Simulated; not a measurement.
# Co4C4O12, PBE +U: a self-consistent calculation at fixed positions

Program: an electronic-structure code (development build), plane waves with its own PAW datasets. The cell is a known structure type with other elements put in, at an estimated volume. It was generated, and needn't be a real material.

## Input

Lengths are in Å, energies in eV and positions fractional. Keys for the starting density, mixing and convergence are left out.

```yaml
crystal:
  lattice:
    - [2.24172238, 3.88277649, 0.0]
    - [-4.48344275, 5.17703499, 4.86012256]
    - [2.24172238, 1.2942585, 4.86012256]
  atoms:
    - { symbol: Co, position: [0.0, 0.0, 0.0] }
    - { symbol: Co, position: [0.5, 0.5, 0.5] }
    - { symbol: Co, position: [0.25, 0.25, 0.25] }
    - { symbol: Co, position: [0.75, 0.75, 0.75] }
    - { symbol: C, position: [0.125, 0.625, 0.125] }
    - { symbol: C, position: [0.625, 0.125, 0.625] }
    - { symbol: C, position: [0.375, 0.875, 0.375] }
    - { symbol: C, position: [0.875, 0.375, 0.875] }
    - { symbol: O, position: [0.2636, 0.4864, 0.2636] }
    - { symbol: O, position: [0.7636, 0.9864, 0.7636] }
    - { symbol: O, position: [0.2636, 0.7636, 0.9864] }
    - { symbol: O, position: [0.7636, 0.2636, 0.4864] }
    - { symbol: O, position: [0.3478, 0.125, 0.625] }
    - { symbol: O, position: [0.8478, 0.625, 0.125] }
    - { symbol: O, position: [0.2364, 0.0136, 0.2364] }
    - { symbol: O, position: [0.7364, 0.5136, 0.7364] }
    - { symbol: O, position: [0.2364, 0.7364, 0.5136] }
    - { symbol: O, position: [0.7364, 0.2364, 0.0136] }
    - { symbol: O, position: [0.1522, 0.375, 0.875] }
    - { symbol: O, position: [0.6522, 0.875, 0.375] }
kpoints:
  mp_grid: { grid: [5, 3, 4], shift: [0.5, 0.5, 0.0] }
magnetization:
  spin_polarized: true
scf:
  occupations: { method: methfessel_paxton, width: 0.0183 }
hamiltonian:
  pseudopotentials: { kind: paw }
  xc: pbe
  hubbard:
    projectors: all-electron-ortho-atomic
    sites: [{ species: Co, l: d, u_eff: 6.54 }]
basis:
  ecutwfc: 420
```

## Result

- Free energy: -28303.4814 eV per cell, -1415.1741 eV per atom (its zero depends on the PAW datasets)
- Energy extrapolated to zero smearing: -28303.4814 eV per cell
- Valence electrons: 156
- k-points at the start of the run: 31
- Spin: collinear
- Total spin moment of the cell: about 0.0 μB

Electrons near each atom are the smooth valence density's integral over a sphere (radii in Å: Co 1.39, C 1.06, O 0.95). The spheres may overlap, only waves up to 11 Å⁻¹ are summed, and the values aren't ionic charges. The spin moments are the program's own, from other spheres that don't overlap.

| Atom | Electrons | Spin moment, μB |
|---|---|---|
| Co 1 | 16.69 | -2.60 |
| Co 2 | 16.69 | -2.60 |
| Co 3 | 16.69 | 2.60 |
| Co 4 | 16.69 | 2.60 |
| C 5 | 6.55 | 0.00 |
| C 6 | 6.55 | 0.00 |
| C 7 | 6.55 | 0.00 |
| C 8 | 6.55 | 0.00 |
| O 9 | 6.12 | 0.00 |
| O 10 | 6.12 | 0.00 |
| O 11 | 6.12 | 0.00 |
| O 12 | 6.12 | 0.00 |
| O 13 | 6.12 | 0.00 |
| O 14 | 6.12 | 0.00 |
| O 15 | 6.12 | 0.00 |
| O 16 | 6.12 | 0.00 |
| O 17 | 6.12 | 0.00 |
| O 18 | 6.12 | 0.00 |
| O 19 | 6.12 | 0.00 |
| O 20 | 6.12 | 0.00 |

Long-wave Fourier components of the smooth valence density, as its integral over the cell times exp(-iG·r), in electrons:

| h k l | d, Å | Re | Im |
|---|---|---|---|
| 1 2 1 | 3.427 | 30.9 | 0.00 |
| 1 -1 0 | 3.427 | 30.9 | 0.00 |
| 0 1 -1 | 3.427 | 30.9 | 0.00 |
| 1 1 2 | 2.658 | 64.5 | 0.00 |
| 1 0 -1 | 2.658 | 64.5 | 0.00 |
| 0 3 1 | 2.658 | 64.5 | 0.00 |
| 0 2 2 | 2.430 | -7.79 | 0.00 |
| 2 1 1 | 2.242 | 29.0 | 0.00 |
| 1 -2 1 | 2.242 | 29.0 | 0.00 |
| 1 3 0 | 2.242 | 29.0 | 0.00 |
| 2 0 0 | 2.036 | -28.8 | 0.00 |
| 2 2 2 | 2.036 | 28.9 | 0.00 |
| 1 2 -1 | 2.036 | 28.9 | 0.00 |
| 1 -1 2 | 2.036 | -28.9 | 0.00 |

This state isn't known to be the ground state.
